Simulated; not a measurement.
# Pb3O8V2, a composed functional: a self-consistent calculation at fixed positions

Program: an electronic-structure code (development build), plane waves with its own PAW datasets. The cell is strained, with displaced atoms. It was generated, and needn't be a real material.

## Input

Lengths are in Å, energies in eV and positions fractional. Keys for the starting density, mixing and convergence are left out.

```yaml
crystal:
  lattice:
    - [7.92887251, -0.13958735, -0.02436179]
    - [5.40440443, 5.63315811, 0.10317341]
    - [5.44770538, 2.36068903, 5.21493229]
  atoms:
    - { symbol: Pb, position: [0.98207535, 0.01320711, 0.00488128] }
    - { symbol: O, position: [0.317718, 0.34068216, 0.33357284] }
    - { symbol: O, position: [0.65823442, 0.67079025, 0.65665509] }
    - { symbol: O, position: [0.28149914, 0.27551783, 0.75169231] }
    - { symbol: O, position: [0.75300738, 0.2677199, 0.28280813] }
    - { symbol: O, position: [0.27906477, 0.76681684, 0.28554972] }
    - { symbol: O, position: [0.7275659, 0.72738721, 0.22549911] }
    - { symbol: O, position: [0.71740892, 0.24736865, 0.70503392] }
    - { symbol: O, position: [0.25030946, 0.72001294, 0.72163875] }
    - { symbol: Pb, position: [0.22030267, 0.19894517, 0.20373657] }
    - { symbol: Pb, position: [0.78848877, 0.78573925, 0.80760844] }
    - { symbol: V, position: [0.4147589, 0.40415193, 0.40297272] }
    - { symbol: V, position: [0.59182901, 0.58469919, 0.58609126] }
kpoints:
  mp_grid: { grid: [4, 4, 4], shift: [0.5, 0.0, 0.5] }
magnetization:
  spin_polarized: false
scf:
  occupations: { method: fermi_dirac }
  lower_state_search: "off"
hamiltonian:
  pseudopotentials: { kind: paw }
  xc: { exchange: { b88: 0.88, rpw86: 0.12 }, correlation: vwn5 }
basis:
  ecutwfc: 420
```

## Result

- Free energy: -46669.7569 eV per cell, -3589.9813 eV per atom (its zero depends on the PAW datasets)
- Energy extrapolated to zero smearing: -46669.7569 eV per cell
- Valence electrons: 116
- k-points at the start of the run: 32
- Spin: not polarised

Electrons near each atom are the smooth valence density's integral over a sphere (radii in Å: Pb 1.40, O 0.95, V 1.40). The spheres may overlap, only waves up to 11 Å⁻¹ are summed, and the values aren't ionic charges.

| Atom | Electrons |
|---|---|
| Pb 1 | 11.62 |
| O 2 | 5.77 |
| O 3 | 5.83 |
| O 4 | 5.60 |
| O 5 | 5.61 |
| O 6 | 5.57 |
| O 7 | 5.59 |
| O 8 | 5.65 |
| O 9 | 5.60 |
| Pb 10 | 11.64 |
| Pb 11 | 11.63 |
| V 12 | 14.08 |
| V 13 | 14.54 |

Long-wave Fourier components of the smooth valence density, as its integral over the cell times exp(-iG·r), in electrons:

| h k l | d, Å | Re | Im |
|---|---|---|---|
| 1 1 1 | 7.010 | -5.19 | 1.03 |
| 1 0 0 | 5.351 | -12.2 | 1.05 |
| 0 0 1 | 5.179 | -10.2 | -1.36 |
| 0 1 0 | 5.134 | -9.83 | -1.05 |
| 0 1 1 | 4.889 | 7.59 | -0.52 |
| 1 0 1 | 4.775 | 7.67 | 1.30 |
| 1 1 0 | 4.725 | 6.54 | 0.18 |
| 2 1 1 | 3.815 | -5.49 | -0.53 |
| 1 1 2 | 3.767 | -8.31 | -1.43 |
| 1 2 1 | 3.708 | -9.06 | -2.79 |
| 2 2 2 | 3.505 | -17.9 | -1.00 |
| 1 2 2 | 3.343 | 29.9 | 0.55 |
| 2 1 2 | 3.325 | 33.0 | -0.42 |
| 2 2 1 | 3.279 | 30.3 | 0.86 |

This state isn't known to be the ground state.
